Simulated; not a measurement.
# Pt, HSE06: a self-consistent calculation at fixed positions

Program: an electronic-structure code (development build), plane waves with its own PAW datasets. The cell is a known structure type with other elements put in, at an estimated volume. It was generated, and needn't be a real material.

## Input

Lengths are in Å, energies in eV and positions fractional. Keys for the starting density, mixing and convergence are left out.

```yaml
crystal:
  lattice:
    - [0.0, 2.060092, 2.060092]
    - [2.060092, 0.0, 2.060092]
    - [2.060092, 2.060092, 0.0]
  atoms:
    - { symbol: Pt, position: [0.0, 0.0, 0.0] }
kpoints:
  mp_grid: { grid: [5, 5, 5], shift: [0, 0, 0] }
magnetization:
  spin_polarized: false
scf:
  occupations: { method: fermi_dirac, width: 0.0256 }
hamiltonian:
  pseudopotentials: { kind: paw }
  xc: hse06
basis:
  ecutwfc: 420
```

## Result

The hybrid ran on the mesh above. Its free energy and density were then corrected to a 7×7×7 mesh, by adding the change that a PBE run showed between the two meshes.

- Free energy: -12524.8793 eV per cell, -12524.8793 eV per atom (its zero depends on the PAW datasets)
- Valence electrons: 18
- k-points at the start of the run: 10
- Spin: not polarised

Electrons near each atom are the smooth valence density's integral over a sphere (radii in Å: Pt 1.40). The spheres may overlap, only waves up to 11 Å⁻¹ are summed, and the values aren't ionic charges.

| Atom | Electrons |
|---|---|
| Pt 1 | 16.79 |

Long-wave Fourier components of the smooth valence density, as its integral over the cell times exp(-iG·r), in electrons:

| h k l | d, Å | Re | Im |
|---|---|---|---|
| 0 0 1 | 2.379 | 8.32 | 0.00 |
| 0 1 0 | 2.379 | 8.32 | 0.00 |
| 1 0 0 | 2.379 | 8.32 | 0.00 |
| 1 1 1 | 2.379 | 8.32 | 0.00 |
| 0 1 1 | 2.060 | 6.73 | 0.00 |
| 1 0 1 | 2.060 | 6.73 | 0.00 |
| 1 1 0 | 2.060 | 6.73 | 0.00 |
| 0 1 -1 | 1.457 | 3.07 | 0.00 |
| 1 0 -1 | 1.457 | 3.07 | 0.00 |
| 1 1 2 | 1.457 | 3.07 | 0.00 |
| 1 2 1 | 1.457 | 3.07 | 0.00 |
| 1 -1 0 | 1.457 | 3.07 | 0.00 |
| 2 1 1 | 1.457 | 3.07 | 0.00 |
| 0 1 2 | 1.242 | 1.72 | 0.00 |

This state isn't known to be the ground state.
